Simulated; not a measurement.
# Mo4Zr2, PBE: a self-consistent calculation at fixed positions

Program: an electronic-structure code (development build), plane waves with its own PAW datasets. The cell is a known structure type with other elements put in, at an estimated volume. It was generated, and needn't be a real material.

## Input

Lengths are in Å, energies in eV and positions fractional. Keys for the starting density, mixing and convergence are left out.

```yaml
crystal:
  lattice:
    - [0.0, 3.778317, 3.778317]
    - [3.778317, 0.0, 3.778317]
    - [3.778317, 3.778317, 0.0]
  atoms:
    - { symbol: Mo, position: [0.625, 0.625, 0.625] }
    - { symbol: Mo, position: [0.125, 0.625, 0.625] }
    - { symbol: Mo, position: [0.625, 0.625, 0.125] }
    - { symbol: Mo, position: [0.625, 0.125, 0.625] }
    - { symbol: Zr, position: [0.0, 0.0, 0.0] }
    - { symbol: Zr, position: [0.25, 0.25, 0.25] }
kpoints:
  mp_grid: { grid: [4, 4, 4], shift: [0.0, 0.0, 0.0] }
magnetization:
  spin_polarized: false
scf:
  occupations: { method: fermi_dirac, width: 0.0175 }
  lower_state_search: "off"
hamiltonian:
  pseudopotentials: { kind: paw }
  xc: pbe
basis:
  ecutwfc: 420
```

## Result

- Free energy: -28192.6611 eV per cell, -4698.7769 eV per atom (its zero depends on the PAW datasets)
- Energy extrapolated to zero smearing: -28192.6611 eV per cell
- Valence electrons: 80
- k-points at the start of the run: 8
- Spin: not polarised

Electrons near each atom are the smooth valence density's integral over a sphere (radii in Å: Mo 1.40, Zr 1.40). The spheres may overlap, only waves up to 11 Å⁻¹ are summed, and the values aren't ionic charges.

| Atom | Electrons |
|---|---|
| Mo 1 | 12.90 |
| Mo 2 | 12.90 |
| Mo 3 | 12.90 |
| Mo 4 | 12.90 |
| Zr 5 | 10.01 |
| Zr 6 | 10.01 |

Long-wave Fourier components of the smooth valence density, as its integral over the cell times exp(-iG·r), in electrons:

| h k l | d, Å | Re | Im |
|---|---|---|---|
| 0 0 1 | 4.363 | -6.36 | 6.36 |
| 0 1 0 | 4.363 | -6.36 | 6.36 |
| 1 0 0 | 4.363 | -6.36 | 6.36 |
| 1 1 1 | 4.363 | -6.36 | -6.36 |
| 1 1 2 | 2.672 | 10.2 | 0.00 |
| 1 2 1 | 2.672 | 10.2 | 0.00 |
| 1 -1 0 | 2.672 | 10.2 | 0.00 |
| 2 1 1 | 2.672 | 10.2 | 0.00 |
| 0 1 -1 | 2.672 | 10.2 | 0.00 |
| 1 0 -1 | 2.672 | 10.2 | 0.00 |
| 0 2 1 | 2.278 | 11.6 | 11.6 |
| 1 2 2 | 2.278 | 11.6 | -11.6 |
| 2 0 1 | 2.278 | 11.6 | 11.6 |
| 2 1 2 | 2.278 | 11.6 | -11.6 |

This state isn't known to be the ground state.
